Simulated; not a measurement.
# N4H8MnCl2, PBE: a self-consistent calculation at fixed positions

Program: an electronic-structure code (development build), plane waves with its own PAW datasets. The cell is strained, with displaced atoms. It was generated, and needn't be a real material.

## Input

Lengths are in Å, energies in eV and positions fractional. Keys for the starting density, mixing and convergence are left out.

```yaml
crystal:
  lattice:
    - [4.340009, 3.910443, 0.059813]
    - [4.371573, -3.946224, 0.039774]
    - [1.054593, -0.01486, -4.045405]
  atoms:
    - { symbol: "N", position: [0.246241, 0.83697, 0.626251] }
    - { symbol: "N", position: [0.145304, 0.762563, 0.407868] }
    - { symbol: "N", position: [0.75103, 0.135509, 0.383517] }
    - { symbol: "N", position: [0.854066, 0.250101, 0.636621] }
    - { symbol: H, position: [0.337361, 0.984543, 0.465033] }
    - { symbol: H, position: [0.02045, 0.667707, 0.522673] }
    - { symbol: H, position: [0.662294, 0.011419, 0.540785] }
    - { symbol: H, position: [0.995886, 0.326457, 0.482449] }
    - { symbol: Mn, position: [0.001903, 0.002678, 0.988787], spin: 4.5 }
    - { symbol: Cl, position: [0.269935, 0.309151, 0.004504] }
    - { symbol: Cl, position: [0.724267, 0.713282, 0.011408] }
    - { symbol: H, position: [0.378011, 0.729273, 0.691348] }
    - { symbol: H, position: [0.281005, 0.620703, 0.288634] }
    - { symbol: H, position: [0.638022, 0.282819, 0.289236] }
    - { symbol: H, position: [0.721669, 0.362131, 0.681495] }
kpoints:
  mp_grid: { grid: [3, 3, 5], shift: [0.0, 0.5, 0.0] }
magnetization:
  spin_polarized: true
scf:
  occupations: { method: fermi_dirac }
hamiltonian:
  pseudopotentials: { kind: paw }
  xc: pbe
basis:
  ecutwfc: 420
```

## Result

- Free energy: -7724.2130 eV per cell, -514.9475 eV per atom (its zero depends on the PAW datasets)
- Energy extrapolated to zero smearing: -7724.2124 eV per cell
- Valence electrons: 57
- k-points at the start of the run: 23
- Spin: collinear
- Total spin moment of the cell: about 5.0 μB

Electrons near each atom are the smooth valence density's integral over a sphere (radii in Å: N 1.02, H 0.66, Mn 1.40, Cl 1.28). The spheres may overlap, only waves up to 11 Å⁻¹ are summed, and the values aren't ionic charges. The spin moments are the program's own, from other spheres that don't overlap.

| Atom | Electrons | Spin moment, μB |
|---|---|---|
| N 1 | 5.70 | 0.01 |
| N 2 | 5.65 | 0.01 |
| N 3 | 5.28 | 0.01 |
| N 4 | 5.38 | 0.01 |
| H 5 | 0.81 | 0.00 |
| H 6 | 1.07 | 0.00 |
| H 7 | 0.98 | 0.00 |
| H 8 | 0.92 | 0.00 |
| Mn 9 | 14.27 | 4.00 |
| Cl 10 | 6.24 | 0.05 |
| Cl 11 | 6.25 | 0.06 |
| H 12 | 1.02 | 0.00 |
| H 13 | 0.70 | 0.01 |
| H 14 | 0.83 | 0.00 |
| H 15 | 1.04 | 0.00 |

Long-wave Fourier components of the smooth valence density, as its integral over the cell times exp(-iG·r), in electrons:

| h k l | d, Å | Re | Im |
|---|---|---|---|
| 0 1 0 | 5.774 | 14.9 | 0.44 |
| 1 0 0 | 5.736 | 16.6 | -0.20 |
| 1 1 0 | 4.227 | 17.5 | 0.49 |
| 0 0 1 | 4.057 | 6.44 | 1.32 |
| 1 -1 0 | 3.928 | 5.58 | 1.25 |
| 0 1 1 | 3.619 | 5.54 | -0.22 |
| 1 0 1 | 3.594 | 7.31 | 1.56 |
| 1 1 1 | 3.360 | 2.02 | 1.41 |
| 1 0 -1 | 3.088 | 5.12 | -1.04 |
| 0 1 -1 | 3.084 | 4.43 | -1.32 |
| 0 2 0 | 2.887 | -4.43 | 0.69 |
| 2 0 0 | 2.868 | -4.97 | -0.62 |
| 1 -1 -1 | 2.830 | 25.3 | 1.40 |
| 1 -1 1 | 2.815 | 25.0 | 0.14 |

This state isn't known to be the ground state.
